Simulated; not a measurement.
# Al2HgS4, a composed functional: a self-consistent calculation at fixed positions

Program: an electronic-structure code (development build), plane waves with its own PAW datasets. The cell matches entry 1537365 of the Crystallography Open Database, at 0.980 times its volume per atom.

## Input

Lengths are in Å, energies in eV and positions fractional. Keys for the starting density, mixing and convergence are left out.

```yaml
crystal:
  lattice:
    - [0.0, 5.451288, 0.0]
    - [5.451288, 0.0, 0.0]
    - [2.725644, 2.725644, -5.095683]
  atoms:
    - { symbol: Al, position: [0.5, 0.5, 0.0] }
    - { symbol: Hg, position: [0.0, 0.0, 0.0] }
    - { symbol: Al, position: [0.75, 0.25, 0.5] }
    - { symbol: S, position: [0.397, 0.417, 0.726] }
    - { symbol: S, position: [0.583, 0.123, 0.274] }
    - { symbol: S, position: [0.877, 0.857, 0.726] }
    - { symbol: S, position: [0.143, 0.603, 0.274] }
kpoints:
  mp_grid: { grid: [4, 4, 4], shift: [0.0, 0.0, 0.0] }
magnetization:
  spin_polarized: false
scf:
  occupations: { method: fermi_dirac }
  lower_state_search: "off"
hamiltonian:
  pseudopotentials: { kind: paw }
  xc: { exchange: r2scan, correlation: pbe }
basis:
  ecutwfc: 500
```

## Result

- Free energy: -18537.6258 eV per cell, -2648.2323 eV per atom (its zero depends on the PAW datasets)
- Energy extrapolated to zero smearing: -18537.6258 eV per cell
- Valence electrons: 50
- k-points at the start of the run: 14
- Spin: not polarised

Electrons near each atom are the smooth valence density's integral over a sphere (radii in Å: Al 1.40, Hg 1.40, S 1.32). The spheres may overlap, only waves up to 11 Å⁻¹ are summed, and the values aren't ionic charges.

| Atom | Electrons |
|---|---|
| Al 1 | 2.48 |
| Hg 2 | 18.64 |
| Al 3 | 2.26 |
| S 4 | 5.49 |
| S 5 | 5.49 |
| S 6 | 5.49 |
| S 7 | 5.49 |

Long-wave Fourier components of the smooth valence density, as its integral over the cell times exp(-iG·r), in electrons:

| h k l | d, Å | Re | Im |
|---|---|---|---|
| 0 0 1 | 5.096 | 13.9 | 0.00 |
| 0 1 0 | 4.807 | 13.4 | -0.55 |
| 0 1 1 | 4.807 | 13.4 | 0.55 |
| 1 0 0 | 4.807 | 13.4 | 0.55 |
| 1 0 1 | 4.807 | 13.4 | -0.55 |
| 1 1 1 | 3.855 | 14.9 | 0.00 |
| 1 -1 0 | 3.855 | 14.9 | 0.00 |
| 1 1 0 | 3.074 | 13.7 | 10.8 |
| 1 1 2 | 3.074 | 13.7 | -10.8 |
| 1 -1 1 | 3.074 | 13.7 | 10.8 |
| 1 -1 -1 | 3.074 | 13.7 | -10.8 |
| 0 1 2 | 2.883 | 12.8 | -0.54 |
| 0 1 -1 | 2.883 | 12.8 | 0.54 |
| 1 0 2 | 2.883 | 12.8 | 0.54 |

This state isn't known to be the ground state.
